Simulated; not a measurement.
# Pt4Yb2, PBE: a self-consistent calculation at fixed positions

Program: an electronic-structure code (development build), plane waves with its own PAW datasets. The cell matches entry 2310949 of the Crystallography Open Database, at 1.019 times its volume per atom.

## Input

Lengths are in Å, energies in eV and positions fractional. Keys for the starting density, mixing and convergence are left out.

```yaml
crystal:
  lattice:
    - [0.0, 3.71411922, 3.71411922]
    - [3.71411922, 0.0, 3.71411922]
    - [3.71411922, 3.71411922, 0.0]
  symmetry: { detect: false, time_reversal: true }
  atoms:
    - { symbol: Pt, position: [0.625, 0.625, 0.625] }
    - { symbol: Pt, position: [0.125, 0.625, 0.625] }
    - { symbol: Pt, position: [0.625, 0.625, 0.125] }
    - { symbol: Pt, position: [0.625, 0.125, 0.625] }
    - { symbol: Yb, position: [0.0, 0.0, 0.0], spin: 1.0 }
    - { symbol: Yb, position: [0.25, 0.25, 0.25], spin: -1.0 }
kpoints:
  mp_grid: { grid: [4, 4, 4], shift: [0.0, 0.0, 0.0] }
magnetization:
  spin_polarized: true
scf:
  occupations: { method: cold, width: 0.0644 }
  lower_state_search: "off"
hamiltonian:
  pseudopotentials: { kind: paw }
  xc: pbe
basis:
  ecutwfc: 420
```

## Result

- Free energy: -77687.5644 eV per cell, -12947.9274 eV per atom (its zero depends on the PAW datasets)
- Energy extrapolated to zero smearing: -77687.5822 eV per cell
- Valence electrons: 120
- k-points at the start of the run: 36
- Spin: collinear
- Total spin moment of the cell: about -0.3 μB

Electrons near each atom are the smooth valence density's integral over a sphere (radii in Å: Pt 1.40, Yb 1.40). The spheres may overlap, only waves up to 11 Å⁻¹ are summed, and the values aren't ionic charges. The spin moments are the program's own, from other spheres that don't overlap.

| Atom | Electrons | Spin moment, μB |
|---|---|---|
| Pt 1 | 17.33 | 0.00 |
| Pt 2 | 17.33 | 0.00 |
| Pt 3 | 17.33 | 0.00 |
| Pt 4 | 17.33 | 0.00 |
| Yb 5 | 22.20 | -0.13 |
| Yb 6 | 22.20 | -0.13 |

Long-wave Fourier components of the smooth valence density, as its integral over the cell times exp(-iG·r), in electrons:

| h k l | d, Å | Re | Im |
|---|---|---|---|
| 0 0 1 | 4.289 | -0.20 | 0.20 |
| 0 1 0 | 4.289 | -0.20 | 0.20 |
| 1 0 0 | 4.289 | -0.20 | 0.20 |
| 1 1 1 | 4.289 | -0.20 | -0.20 |
| 0 1 -1 | 2.626 | 30.0 | 0.00 |
| 1 0 -1 | 2.626 | 30.0 | 0.00 |
| 1 1 2 | 2.626 | 30.0 | 0.00 |
| 1 2 1 | 2.626 | 30.0 | 0.00 |
| 1 -1 0 | 2.626 | 30.0 | 0.00 |
| 2 1 1 | 2.626 | 30.0 | 0.00 |
| 0 1 2 | 2.240 | 24.1 | 24.1 |
| 0 2 1 | 2.240 | 24.1 | 24.1 |
| 1 0 2 | 2.240 | 24.1 | 24.1 |
| 1 1 -1 | 2.240 | 24.1 | -24.1 |

This state isn't known to be the ground state.
